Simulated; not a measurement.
# Ni2Cr4O8, a composed functional: a self-consistent calculation at fixed positions

Program: an electronic-structure code (development build), plane waves with its own PAW datasets. The cell matches entry 2009227 of the Crystallography Open Database, at 0.971 times its volume per atom.

## Input

Lengths are in Å, energies in eV and positions fractional. Keys for the starting density, mixing and convergence are left out.

```yaml
crystal:
  lattice:
    - [-2.87667714, 2.87667714, 4.19881384]
    - [2.87667714, -2.87667714, 4.19881384]
    - [2.87667714, 2.87667714, -4.19881384]
  atoms:
    - { symbol: Ni, position: [0.625, 0.375, 0.25] }
    - { symbol: Ni, position: [0.375, 0.625, 0.75] }
    - { symbol: Cr, position: [0.0, 0.0, 0.0] }
    - { symbol: Cr, position: [0.0, 0.5, 0.0] }
    - { symbol: Cr, position: [0.5, 0.0, 0.5] }
    - { symbol: Cr, position: [0.0, 0.0, 0.5] }
    - { symbol: O, position: [0.2158, 0.2337, 0.9821] }
    - { symbol: O, position: [0.2337, 0.7516, 0.0179] }
    - { symbol: O, position: [0.7516, 0.2337, 0.5179] }
    - { symbol: O, position: [0.2337, 0.2158, 0.4821] }
    - { symbol: O, position: [0.7842, 0.7663, 0.0179] }
    - { symbol: O, position: [0.7663, 0.7842, 0.5179] }
    - { symbol: O, position: [0.2484, 0.7663, 0.4821] }
    - { symbol: O, position: [0.7663, 0.2484, 0.9821] }
kpoints:
  mp_grid: { grid: [4, 4, 5], shift: [0.0, 0.0, 0.5] }
magnetization:
  spin_polarized: false
scf:
  occupations: { method: fermi_dirac, width: 0.0622 }
  lower_state_search: "off"
hamiltonian:
  pseudopotentials: { kind: paw }
  xc:
    exchange: { pbe: { weight: 1.0, kappa: 0.49, mu: 0.241 } }
    correlation: lda
basis:
  ecutwfc: 420
```

## Result

- Free energy: -29957.5435 eV per cell, -2139.8245 eV per atom (its zero depends on the PAW datasets)
- Energy extrapolated to zero smearing: -29957.4306 eV per cell
- Valence electrons: 140
- k-points at the start of the run: 27
- Spin: not polarised

Electrons near each atom are the smooth valence density's integral over a sphere (radii in Å: Ni 1.38, Cr 1.40, O 0.95). The spheres may overlap, only waves up to 11 Å⁻¹ are summed, and the values aren't ionic charges.

| Atom | Electrons |
|---|---|
| Ni 1 | 17.93 |
| Ni 2 | 17.93 |
| Cr 3 | 14.34 |
| Cr 4 | 14.34 |
| Cr 5 | 14.34 |
| Cr 6 | 14.34 |
| O 7 | 5.77 |
| O 8 | 5.77 |
| O 9 | 5.77 |
| O 10 | 5.77 |
| O 11 | 5.77 |
| O 12 | 5.77 |
| O 13 | 5.77 |
| O 14 | 5.77 |

Long-wave Fourier components of the smooth valence density, as its integral over the cell times exp(-iG·r), in electrons:

| h k l | d, Å | Re | Im |
|---|---|---|---|
| 0 1 0 | 4.746 | 5.32 | 0.00 |
| 0 1 -1 | 4.746 | -5.32 | 0.00 |
| 1 0 0 | 4.746 | 5.32 | 0.00 |
| 1 0 -1 | 4.746 | 5.32 | 0.00 |
| 0 2 -1 | 2.922 | -27.6 | 0.00 |
| 1 1 0 | 2.922 | 27.6 | 0.00 |
| 1 1 -2 | 2.922 | -27.6 | 0.00 |
| 2 0 -1 | 2.922 | 27.6 | 0.00 |
| 1 -1 1 | 2.877 | -27.0 | 0.00 |
| 1 -1 -1 | 2.877 | 27.0 | 0.00 |
| 1 2 -2 | 2.517 | 30.9 | 0.00 |
| 1 2 -1 | 2.517 | 30.9 | 0.00 |
| 2 1 -2 | 2.517 | 30.9 | 0.00 |
| 2 1 -1 | 2.517 | -30.9 | 0.00 |

This state isn't known to be the ground state.
